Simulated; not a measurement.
# HfTl4As3, a composed functional: a self-consistent calculation at fixed positions

Program: an electronic-structure code (development build), plane waves with its own PAW datasets. The cell is a known structure type with other elements put in, then strained and with its atoms displaced. It was generated, and needn't be a real material.

## Input

Lengths are in Å, energies in eV and positions fractional. Keys for the starting density, mixing and convergence are left out.

```yaml
crystal:
  lattice:
    - [4.517845, 0.038001, -0.019739]
    - [0.038001, 4.528957, -0.03601]
    - [-0.047328, -0.086338, 10.859237]
  atoms:
    - { symbol: Hf, position: [0.869201, 0.039064, 0.502928] }
    - { symbol: Tl, position: [0.969395, 0.504615, 0.167698] }
    - { symbol: Tl, position: [0.505001, 0.974743, 0.179735] }
    - { symbol: Tl, position: [0.018506, 0.561248, 0.853914] }
    - { symbol: Tl, position: [0.511791, 0.000773, 0.830727] }
    - { symbol: As, position: [0.479473, 0.46855, 0.319792] }
    - { symbol: As, position: [0.515114, 0.522073, 0.714931] }
    - { symbol: As, position: [0.010191, 0.956027, 0.006145] }
kpoints:
  mp_grid: { grid: [4, 4, 2], shift: [0.0, 0.0, 0.0] }
magnetization:
  spin_polarized: false
scf:
  occupations: { method: cold, width: 0.1883 }
  lower_state_search: "off"
hamiltonian:
  pseudopotentials: { kind: paw }
  xc: { exchange: { b88: 0.14, rpw86: 0.86 }, correlation: vwn5 }
basis:
  ecutwfc: 420
```

## Result

- Free energy: -77104.7505 eV per cell, -9638.0938 eV per atom (its zero depends on the PAW datasets)
- Energy extrapolated to zero smearing: -77104.7522 eV per cell
- Valence electrons: 123
- k-points at the start of the run: 20
- Spin: not polarised

Electrons near each atom are the smooth valence density's integral over a sphere (radii in Å: Hf 1.40, Tl 1.40, As 1.40). The spheres may overlap, only waves up to 11 Å⁻¹ are summed, and the values aren't ionic charges.

| Atom | Electrons |
|---|---|
| Hf 1 | 23.53 |
| Tl 2 | 11.45 |
| Tl 3 | 11.44 |
| Tl 4 | 11.56 |
| Tl 5 | 11.51 |
| As 6 | 14.01 |
| As 7 | 14.15 |
| As 8 | 14.24 |

Long-wave Fourier components of the smooth valence density, as its integral over the cell times exp(-iG·r), in electrons:

| h k l | d, Å | Re | Im |
|---|---|---|---|
| 0 0 1 | 10.858 | 4.87 | -0.38 |
| 0 0 2 | 5.429 | -4.98 | 4.56 |
| 0 1 0 | 4.528 | 8.51 | 2.79 |
| 1 0 0 | 4.517 | 1.82 | 16.0 |
| 0 1 -1 | 4.203 | 2.70 | 11.7 |
| 1 0 -1 | 4.183 | 8.23 | -13.3 |
| 1 0 1 | 4.158 | 6.63 | -16.0 |
| 0 1 1 | 4.156 | -6.61 | 11.6 |
| 0 0 3 | 3.619 | -22.3 | -1.44 |
| 0 1 -2 | 3.505 | 41.9 | 1.49 |
| 1 0 -2 | 3.487 | 40.0 | 16.7 |
| 1 0 2 | 3.458 | 47.6 | 7.24 |
| 0 1 2 | 3.451 | 43.1 | -7.91 |
| 1 1 0 | 3.225 | 16.9 | 15.0 |

This state isn't known to be the ground state.
